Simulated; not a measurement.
# Al2Si6, PBE: a self-consistent calculation at fixed positions

Program: an electronic-structure code (development build), plane waves with its own PAW datasets. The cell is a slab in vacuum. It was generated, and needn't be a real material.

## Input

Lengths are in Å, energies in eV and positions fractional. Keys for the starting density, mixing and convergence are left out.

```yaml
crystal:
  lattice:
    - [5.226262, 0.0, 0.0]
    - [0.340407, -7.880801, 0.0]
    - [0.0, 0.0, 10.610289]
  atoms:
    - { symbol: Al, position: [0.430006, 0.428057, 0.212532] }
    - { symbol: Al, position: [0.392303, 0.875681, 0.203201] }
    - { symbol: Si, position: [0.092978, 0.472641, 0.112586] }
    - { symbol: Si, position: [0.545768, 0.643933, 0.222286] }
    - { symbol: Si, position: [0.553451, 0.340249, 0.04938] }
    - { symbol: Si, position: [0.240481, 0.785698, 0.054806] }
    - { symbol: Si, position: [0.268917, 0.145339, 0.243077] }
    - { symbol: Si, position: [0.729148, 0.964132, 0.119512] }
kpoints:
  mp_grid: { grid: [4, 3, 1], shift: [0.5, 0.5, 0.0] }
magnetization:
  spin_polarized: false
scf:
  occupations: { method: fermi_dirac }
  lower_state_search: "off"
hamiltonian:
  pseudopotentials: { kind: paw }
  xc: pbe
basis:
  ecutwfc: 420
```

## Result

- Free energy: -4870.5829 eV per cell, -608.8229 eV per atom (its zero depends on the PAW datasets)
- Energy extrapolated to zero smearing: -4870.5036 eV per cell
- Valence electrons: 30
- k-points at the start of the run: 6
- Spin: not polarised

Electrons near each atom are the smooth valence density's integral over a sphere (radii in Å: Al 1.40, Si 1.40). The spheres may overlap, only waves up to 11 Å⁻¹ are summed, and the values aren't ionic charges.

| Atom | Electrons |
|---|---|
| Al 1 | 3.49 |
| Al 2 | 3.46 |
| Si 3 | 3.17 |
| Si 4 | 3.83 |
| Si 5 | 3.21 |
| Si 6 | 3.32 |
| Si 7 | 3.10 |
| Si 8 | 2.99 |

Long-wave Fourier components of the smooth valence density, as its integral over the cell times exp(-iG·r), in electrons:

| h k l | d, Å | Re | Im |
|---|---|---|---|
| 0 0 1 | 10.610 | 14.4 | -19.3 |
| 0 1 0 | 7.881 | -1.61 | 1.22 |
| 0 1 1 | 6.327 | -0.42 | 1.60 |
| 0 1 -1 | 6.327 | -2.14 | 0.33 |
| 0 0 2 | 5.305 | -3.55 | -11.6 |
| 1 0 0 | 5.221 | -6.41 | -4.41 |
| 1 0 1 | 4.685 | -5.06 | 3.52 |
| 1 0 -1 | 4.685 | 1.29 | -6.03 |
| 1 1 0 | 4.442 | 0.87 | 0.44 |
| 0 1 2 | 4.401 | 0.73 | 0.66 |
| 0 1 -2 | 4.401 | -1.64 | -0.89 |
| 1 -1 0 | 4.269 | 0.32 | 0.89 |
| 1 1 1 | 4.097 | 0.68 | 3.05 |
| 1 1 -1 | 4.097 | 2.78 | 1.47 |

This state isn't known to be the ground state.
